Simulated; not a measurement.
# Li4Cr2O4, PBE +U: a self-consistent calculation at fixed positions

Program: an electronic-structure code (development build), plane waves with its own PAW datasets. The cell is a known structure type with other elements put in, at an estimated volume. It was generated, and needn't be a real material.

## Input

Lengths are in Å, energies in eV and positions fractional. Keys for the starting density, mixing and convergence are left out.

```yaml
crystal:
  lattice:
    - [0.0, 2.84857, 0.0]
    - [3.639595, 0.0, 0.0]
    - [3.639594, 2.84857, -9.339204]
  atoms:
    - { symbol: Li, position: [0.2869, 0.7869, 0.2131] }
    - { symbol: Li, position: [0.2869, 0.7869, 0.7131] }
    - { symbol: Li, position: [0.7131, 0.2131, 0.2869] }
    - { symbol: Li, position: [0.7131, 0.2131, 0.7869] }
    - { symbol: Cr, position: [0.0, 0.5, 0.0], spin: 3.0 }
    - { symbol: Cr, position: [0.0, 0.5, 0.5], spin: -3.0 }
    - { symbol: O, position: [0.3577, 0.3577, 0.1423] }
    - { symbol: O, position: [0.3577, 0.3577, 0.6423] }
    - { symbol: O, position: [0.6423, 0.6423, 0.3577] }
    - { symbol: O, position: [0.6423, 0.6423, 0.8577] }
kpoints:
  mp_grid: { grid: [7, 5, 2], shift: [0.0, 0.0, 0.5] }
magnetization:
  spin_polarized: true
scf:
  occupations: { method: fermi_dirac, width: 0.0413 }
hamiltonian:
  pseudopotentials: { kind: paw }
  xc: pbe
  hubbard:
    projectors: all-electron-ortho-atomic
    sites: [{ species: Cr, l: d, u_eff: 5.43 }]
basis:
  ecutwfc: 420
```

## Result

- Free energy: -9846.7283 eV per cell, -984.6728 eV per atom (its zero depends on the PAW datasets)
- Energy extrapolated to zero smearing: -9846.7283 eV per cell
- Valence electrons: 64
- k-points at the start of the run: 35
- Spin: collinear
- Total spin moment of the cell: about 0.0 μB

Electrons near each atom are the smooth valence density's integral over a sphere (radii in Å: Li 1.40, Cr 1.40, O 0.95). The spheres may overlap, only waves up to 11 Å⁻¹ are summed, and the values aren't ionic charges. The spin moments are the program's own, from other spheres that don't overlap.

| Atom | Electrons | Spin moment, μB |
|---|---|---|
| Li 1 | 3.96 | 0.01 |
| Li 2 | 3.96 | -0.01 |
| Li 3 | 3.96 | -0.01 |
| Li 4 | 3.96 | 0.01 |
| Cr 5 | 13.98 | 2.90 |
| Cr 6 | 13.98 | -2.90 |
| O 7 | 5.81 | 0.00 |
| O 8 | 5.81 | 0.00 |
| O 9 | 5.81 | 0.00 |
| O 10 | 5.81 | 0.00 |

Long-wave Fourier components of the smooth valence density, as its integral over the cell times exp(-iG·r), in electrons:

| h k l | d, Å | Re | Im |
|---|---|---|---|
| 0 0 2 | 4.670 | 9.87 | 0.00 |
| 0 1 0 | 3.391 | -30.6 | 0.00 |
| 0 1 2 | 3.391 | -30.6 | 0.00 |
| 1 0 0 | 2.725 | 5.21 | 0.00 |
| 1 0 2 | 2.725 | 5.21 | 0.00 |
| 0 1 4 | 2.366 | -6.51 | 0.00 |
| 0 1 -2 | 2.366 | -6.51 | 0.00 |
| 0 0 4 | 2.335 | 6.28 | 0.00 |
| 1 -1 0 | 2.243 | -7.42 | 0.00 |
| 1 1 2 | 2.243 | -7.42 | 0.00 |
| 1 0 4 | 2.102 | 30.0 | 0.00 |
| 1 0 -2 | 2.102 | 30.0 | 0.00 |
| 1 1 0 | 2.022 | -10.9 | 0.00 |
| 1 1 4 | 2.022 | -10.9 | 0.00 |

This state isn't known to be the ground state.
